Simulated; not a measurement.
# Li2Fe2F4, r2SCAN +U: a self-consistent calculation at fixed positions

Program: an electronic-structure code (development build), plane waves with its own PAW datasets. The cell is a known structure type with other elements put in, at an estimated volume. It was generated, and needn't be a real material.

## Input

Lengths are in Å, energies in eV and positions fractional. Keys for the starting density, mixing and convergence are left out.

```yaml
crystal:
  lattice:
    - [4.71603747, 0.0, 0.0]
    - [0.0, 2.89185485, 0.0]
    - [0.0, 0.0, 5.92532322]
  atoms:
    - { symbol: Li, position: [0.25, 0.25, 0.083] }
    - { symbol: Li, position: [0.75, 0.75, 0.917] }
    - { symbol: Fe, position: [0.25, 0.25, 0.631] }
    - { symbol: Fe, position: [0.75, 0.75, 0.369] }
    - { symbol: F, position: [0.75, 0.25, 0.141] }
    - { symbol: F, position: [0.25, 0.75, 0.859] }
    - { symbol: F, position: [0.75, 0.25, 0.612] }
    - { symbol: F, position: [0.25, 0.75, 0.388] }
kpoints:
  mp_grid: { grid: [4, 6, 3], shift: [0.5, 0.5, 0.0] }
magnetization:
  spin_polarized: true
scf:
  occupations: { method: fermi_dirac, width: 0.0212 }
hamiltonian:
  pseudopotentials: { kind: paw }
  xc: r2scan
  hubbard:
    projectors: all-electron-ortho-atomic
    sites: [{ species: Fe, l: d, u_eff: 1.78 }]
basis:
  ecutwfc: 500
```

## Result

- Free energy: -12622.0231 eV per cell, -1577.7529 eV per atom (its zero depends on the PAW datasets)
- Energy extrapolated to zero smearing: -12622.0210 eV per cell
- Valence electrons: 66
- k-points at the start of the run: 12
- Spin: collinear
- Total spin moment of the cell: about 6.4 μB

Electrons near each atom are the smooth valence density's integral over a sphere (radii in Å: Li 1.40, Fe 1.40, F 0.96). The spheres may overlap, only waves up to 11 Å⁻¹ are summed, and the values aren't ionic charges. The spin moments are the program's own, from other spheres that don't overlap.

| Atom | Electrons | Spin moment, μB |
|---|---|---|
| Li 1 | 3.03 | 0.00 |
| Li 2 | 3.03 | 0.00 |
| Fe 3 | 15.80 | 2.74 |
| Fe 4 | 15.80 | 2.74 |
| F 5 | 6.81 | 0.04 |
| F 6 | 6.81 | 0.04 |
| F 7 | 6.77 | 0.06 |
| F 8 | 6.77 | 0.06 |

Long-wave Fourier components of the smooth valence density, as its integral over the cell times exp(-iG·r), in electrons:

| h k l | d, Å | Re | Im |
|---|---|---|---|
| 0 0 1 | 5.925 | -17.2 | 0.00 |
| 1 0 1 | 3.690 | 18.1 | 0.00 |
| 1 0 -1 | 3.690 | -18.1 | 0.00 |
| 0 0 2 | 2.963 | -0.32 | 0.00 |
| 0 1 1 | 2.599 | 12.7 | 0.00 |
| 0 1 -1 | 2.599 | -12.7 | 0.00 |
| 1 0 2 | 2.509 | -4.09 | 0.00 |
| 1 0 -2 | 2.509 | 4.09 | 0.00 |
| 1 1 0 | 2.465 | -4.46 | 0.00 |
| 1 -1 0 | 2.465 | 4.46 | 0.00 |
| 2 0 0 | 2.358 | -41.8 | 0.00 |
| 1 1 1 | 2.276 | 9.23 | 0.00 |
| 1 1 -1 | 2.276 | 9.23 | 0.00 |
| 1 -1 1 | 2.276 | -9.23 | 0.00 |

This state isn't known to be the ground state.
